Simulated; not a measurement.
# C2S2, a composed functional: a self-consistent calculation at fixed positions

Program: an electronic-structure code (development build), plane waves with its own PAW datasets. The cell is a known structure type with other elements put in, at an estimated volume. It was generated, and needn't be a real material.

## Input

Lengths are in Å, energies in eV and positions fractional. Keys for the starting density, mixing and convergence are left out.

```yaml
crystal:
  lattice:
    - [3.270958, 0.0, 0.0]
    - [-1.635479, 2.832737, 0.0]
    - [0.0, 0.0, 5.458553]
  atoms:
    - { symbol: C, position: [0.0, 0.0, 0.0] }
    - { symbol: C, position: [0.0, 0.0, 0.5] }
    - { symbol: S, position: [0.33333, 0.66667, 0.25] }
    - { symbol: S, position: [0.66666, 0.33333, 0.75] }
kpoints:
  mp_grid: { grid: [6, 6, 4], shift: [0.0, 0.0, 0.0] }
magnetization:
  spin_polarized: false
scf:
  occupations: { method: gaussian, width: 0.2142 }
  lower_state_search: "off"
hamiltonian:
  pseudopotentials: { kind: paw }
  xc: { exchange: slater, correlation: vwn5 }
basis:
  ecutwfc: 420
```

## Result

- Free energy: -2216.3280 eV per cell, -554.0820 eV per atom (its zero depends on the PAW datasets)
- Energy extrapolated to zero smearing: -2216.3141 eV per cell
- Valence electrons: 20
- k-points at the start of the run: 21
- Spin: not polarised

Electrons near each atom are the smooth valence density's integral over a sphere (radii in Å: C 1.06, S 1.32). The spheres may overlap, only waves up to 11 Å⁻¹ are summed, and the values aren't ionic charges.

| Atom | Electrons |
|---|---|
| C 1 | 3.23 |
| C 2 | 3.23 |
| S 3 | 5.12 |
| S 4 | 5.12 |

Long-wave Fourier components of the smooth valence density, as the integral over the cell of the density times exp(-iG·r), in electrons:

| h k l | d, Å | Re | Im |
|---|---|---|---|
| 1 0 0 | 2.833 | 1.81 | 0.00 |
| 0 1 0 | 2.833 | 1.81 | 0.00 |
| 1 -1 0 | 2.833 | 1.81 | 0.00 |
| 0 0 2 | 2.729 | -0.25 | 0.00 |
| 1 0 1 | 2.514 | -3.01 | 0.00 |
| 1 0 -1 | 2.514 | 3.01 | 0.00 |
| 1 -1 1 | 2.514 | 3.01 | 0.00 |
| 1 -1 -1 | 2.514 | -3.01 | 0.00 |
| 0 1 1 | 2.514 | 3.01 | 0.00 |
| 0 1 -1 | 2.514 | -3.01 | 0.00 |
| 0 1 2 | 1.965 | 2.74 | 0.00 |
| 0 1 -2 | 1.965 | 2.74 | 0.00 |
| 1 0 2 | 1.965 | 2.74 | 0.00 |
| 1 0 -2 | 1.965 | 2.74 | 0.00 |

This state isn't known to be the ground state.
